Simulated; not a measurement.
# O3Sn2K2, r2SCAN: a self-consistent calculation at fixed positions

Program: an electronic-structure code (development build), plane waves with its own PAW datasets. The cell is strained, with displaced atoms. It was generated, and needn't be a real material.

## Input

Lengths are in Å, energies in eV and positions fractional. Keys for the starting density, mixing and convergence are left out.

```yaml
crystal:
  lattice:
    - [3.001321, 1.711176, 4.816964]
    - [-3.028079, 1.73749, 4.82423]
    - [0.00941, -3.424076, 4.811677]
  atoms:
    - { symbol: O, position: [0.994339, 0.976243, 0.510639] }
    - { symbol: O, position: [0.504178, 0.989442, 0.00274] }
    - { symbol: O, position: [0.998725, 0.501756, 0.99416] }
    - { symbol: Sn, position: [0.253122, 0.21396, 0.247848] }
    - { symbol: Sn, position: [0.763913, 0.754174, 0.752089] }
    - { symbol: K, position: [0.998399, 0.004172, 0.002764] }
    - { symbol: K, position: [0.499402, 0.498194, 0.497824] }
kpoints:
  mp_grid: { grid: [4, 4, 4], shift: [0.5, 0.0, 0.0] }
magnetization:
  spin_polarized: false
scf:
  occupations: { method: cold, width: 0.2527 }
  lower_state_search: "off"
hamiltonian:
  pseudopotentials: { kind: paw }
  xc: r2scan
basis:
  ecutwfc: 500
```

## Result

- Free energy: -16871.0098 eV per cell, -2410.1443 eV per atom (its zero depends on the PAW datasets)
- Energy extrapolated to zero smearing: -16871.0098 eV per cell
- Valence electrons: 64
- k-points at the start of the run: 32
- Spin: not polarised

Electrons near each atom are the smooth valence density's integral over a sphere (radii in Å: O 0.95, Sn 1.40, K 1.40). The spheres may overlap, only waves up to 11 Å⁻¹ are summed, and the values aren't ionic charges.

| Atom | Electrons |
|---|---|
| O 1 | 5.78 |
| O 2 | 5.75 |
| O 3 | 5.69 |
| Sn 4 | 12.40 |
| Sn 5 | 12.67 |
| K 6 | 7.84 |
| K 7 | 7.84 |

Long-wave Fourier components of the smooth valence density, as its integral over the cell times exp(-iG·r), in electrons:

| h k l | d, Å | Re | Im |
|---|---|---|---|
| 0 1 0 | 4.918 | 8.11 | 1.29 |
| 1 0 0 | 4.878 | 6.22 | 0.41 |
| 0 0 1 | 4.845 | 5.78 | 0.29 |
| 1 1 1 | 4.818 | -20.1 | -1.56 |
| 1 0 1 | 4.225 | -12.8 | 1.77 |
| 0 1 1 | 4.212 | -12.6 | -2.45 |
| 1 1 0 | 4.200 | -12.7 | -0.19 |
| 1 -1 0 | 3.015 | 21.7 | -2.52 |
| 0 1 -1 | 2.994 | 21.7 | 1.20 |
| 1 2 1 | 2.977 | 20.8 | 0.66 |
| 1 0 -1 | 2.971 | 21.6 | -1.30 |
| 2 1 1 | 2.964 | 21.1 | -0.93 |
| 1 1 2 | 2.953 | 21.0 | 0.59 |
| 1 -1 1 | 2.568 | -13.3 | 1.18 |

This state isn't known to be the ground state.
